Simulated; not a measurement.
# Cd3Y3Mg3, r2SCAN: a self-consistent calculation at fixed positions

Program: an electronic-structure code (development build), plane waves with its own PAW datasets. The cell is a known structure type with other elements put in, then strained and with its atoms displaced. It was generated, and needn't be a real material.

## Input

Lengths are in Å, energies in eV and positions fractional. Keys for the starting density, mixing and convergence are left out.

```yaml
crystal:
  lattice:
    - [3.547377, 6.145499, -0.024891]
    - [-3.466404, 6.098749, -0.004392]
    - [-0.01256, -0.010359, 4.312263]
  atoms:
    - { symbol: Cd, position: [0.318633, 0.34821, 0.447725] }
    - { symbol: Cd, position: [0.639651, 0.695739, 0.551571] }
    - { symbol: "Y", position: [0.575601, 0.433509, 0.994047] }
    - { symbol: "Y", position: [0.448979, 0.009046, 0.030103] }
    - { symbol: "Y", position: [0.001213, 0.587493, 0.02975] }
    - { symbol: Cd, position: [0.002662, 0.026526, 0.982294] }
    - { symbol: Mg, position: [0.189762, 0.777463, 0.555009] }
    - { symbol: Mg, position: [0.739469, 0.038205, 0.496958] }
    - { symbol: Mg, position: [0.015472, 0.209176, 0.533778] }
kpoints:
  mp_grid: { grid: [3, 3, 4], shift: [0.5, 0.0, 0.0] }
magnetization:
  spin_polarized: false
scf:
  occupations: { method: fermi_dirac }
  lower_state_search: "off"
hamiltonian:
  pseudopotentials: { kind: paw }
  xc: r2scan
basis:
  ecutwfc: 500
```

## Result

- Free energy: -42162.2135 eV per cell, -4684.6904 eV per atom (its zero depends on the PAW datasets)
- Energy extrapolated to zero smearing: -42162.1102 eV per cell
- Valence electrons: 123
- k-points at the start of the run: 19
- Spin: not polarised

Electrons near each atom are the smooth valence density's integral over a sphere (radii in Å: Cd 1.40, Y 1.40, Mg 1.40). The spheres may overlap, only waves up to 11 Å⁻¹ are summed, and the values aren't ionic charges.

| Atom | Electrons |
|---|---|
| Cd 1 | 19.20 |
| Cd 2 | 19.07 |
| Y 3 | 8.93 |
| Y 4 | 8.99 |
| Y 5 | 8.93 |
| Cd 6 | 19.20 |
| Mg 7 | 9.31 |
| Mg 8 | 9.28 |
| Mg 9 | 9.33 |

Long-wave Fourier components of the smooth valence density, as its integral over the cell times exp(-iG·r), in electrons:

| h k l | d, Å | Re | Im |
|---|---|---|---|
| 1 1 0 | 6.122 | 4.01 | 0.56 |
| 1 0 0 | 6.121 | 3.15 | -1.87 |
| 0 1 0 | 6.051 | 7.04 | -2.16 |
| 0 0 1 | 4.312 | -16.9 | 3.62 |
| 2 1 0 | 3.548 | 36.0 | -2.52 |
| 1 0 -1 | 3.538 | 20.7 | -0.64 |
| 1 1 -1 | 3.533 | 4.23 | -9.89 |
| 1 1 1 | 3.518 | 24.4 | 3.57 |
| 0 1 1 | 3.516 | 3.52 | 1.20 |
| 1 0 1 | 3.513 | 9.09 | 5.30 |
| 0 1 -1 | 3.507 | 20.6 | -5.12 |
| 1 2 0 | 3.507 | 30.1 | -6.84 |
| 1 -1 0 | 3.507 | 29.9 | 10.3 |
| 2 2 0 | 3.061 | 4.60 | -4.36 |

This state isn't known to be the ground state.
